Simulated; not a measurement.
# Ba2O6NH3, r2SCAN: a self-consistent calculation at fixed positions

Program: an electronic-structure code (development build), plane waves with its own PAW datasets. The cell is strained, with displaced atoms. It was generated, and needn't be a real material.

## Input

Lengths are in Å, energies in eV and positions fractional. Keys for the starting density, mixing and convergence are left out.

```yaml
crystal:
  lattice:
    - [3.503153, 6.05822, -0.001315]
    - [-3.40379, 6.000853, 0.064408]
    - [-0.036186, 0.020056, 3.854482]
  atoms:
    - { symbol: Ba, position: [0.321295, 0.340386, 0.04897] }
    - { symbol: Ba, position: [0.66891, 0.680938, 0.980758] }
    - { symbol: O, position: [0.175911, 0.993565, 0.987349] }
    - { symbol: O, position: [0.992458, 0.806796, 0.004635] }
    - { symbol: O, position: [0.80653, 0.205999, 0.989907] }
    - { symbol: "N", position: [0.014851, 0.996044, 0.979785] }
    - { symbol: O, position: [0.464396, 0.541427, 0.509098] }
    - { symbol: O, position: [0.552502, 0.996792, 0.503183] }
    - { symbol: O, position: [0.011, 0.425717, 0.509057] }
    - { symbol: H, position: [0.321298, 0.696571, 0.486542] }
    - { symbol: H, position: [0.686077, 0.016692, 0.506532] }
    - { symbol: H, position: [0.997971, 0.308922, 0.516537] }
kpoints:
  mp_grid: { grid: [3, 3, 5], shift: [0.5, 0.5, 0.5] }
magnetization:
  spin_polarized: false
scf:
  occupations: { method: gaussian, width: 0.2177 }
  lower_state_search: "off"
hamiltonian:
  pseudopotentials: { kind: paw }
  xc: r2scan
basis:
  ecutwfc: 500
```

## Result

- Free energy: -15775.3719 eV per cell, -1314.6143 eV per atom (its zero depends on the PAW datasets)
- Energy extrapolated to zero smearing: -15775.3719 eV per cell
- Valence electrons: 64
- k-points at the start of the run: 23
- Spin: not polarised

Electrons near each atom are the smooth valence density's integral over a sphere (radii in Å: Ba 1.40, O 0.95, N 1.02, H 0.66). The spheres may overlap, only waves up to 11 Å⁻¹ are summed, and the values aren't ionic charges.

| Atom | Electrons |
|---|---|
| Ba 1 | 7.36 |
| Ba 2 | 7.36 |
| O 3 | 6.28 |
| O 4 | 5.74 |
| O 5 | 5.65 |
| N 6 | 6.40 |
| O 7 | 5.76 |
| O 8 | 5.81 |
| O 9 | 5.96 |
| H 10 | 0.92 |
| H 11 | 0.95 |
| H 12 | 1.41 |

Long-wave Fourier components of the smooth valence density, as its integral over the cell times exp(-iG·r), in electrons:

| h k l | d, Å | Re | Im |
|---|---|---|---|
| 1 0 0 | 6.036 | 2.33 | 0.28 |
| 1 1 0 | 6.029 | 1.27 | -0.65 |
| 0 1 0 | 5.949 | 1.47 | -0.46 |
| 0 0 1 | 3.854 | 10.7 | 0.86 |
| 2 1 0 | 3.499 | 6.00 | -2.42 |
| 1 -1 0 | 3.453 | 6.26 | 2.73 |
| 1 2 0 | 3.449 | 4.41 | 1.51 |
| 0 1 1 | 3.267 | 10.1 | 2.27 |
| 1 0 -1 | 3.265 | 13.6 | -0.77 |
| 1 1 1 | 3.263 | 13.2 | 1.53 |
| 1 0 1 | 3.232 | 10.8 | 0.82 |
| 1 1 -1 | 3.231 | 9.18 | -0.52 |
| 0 1 -1 | 3.203 | 11.8 | 0.59 |
| 2 0 0 | 3.018 | 9.43 | -2.37 |

This state isn't known to be the ground state.
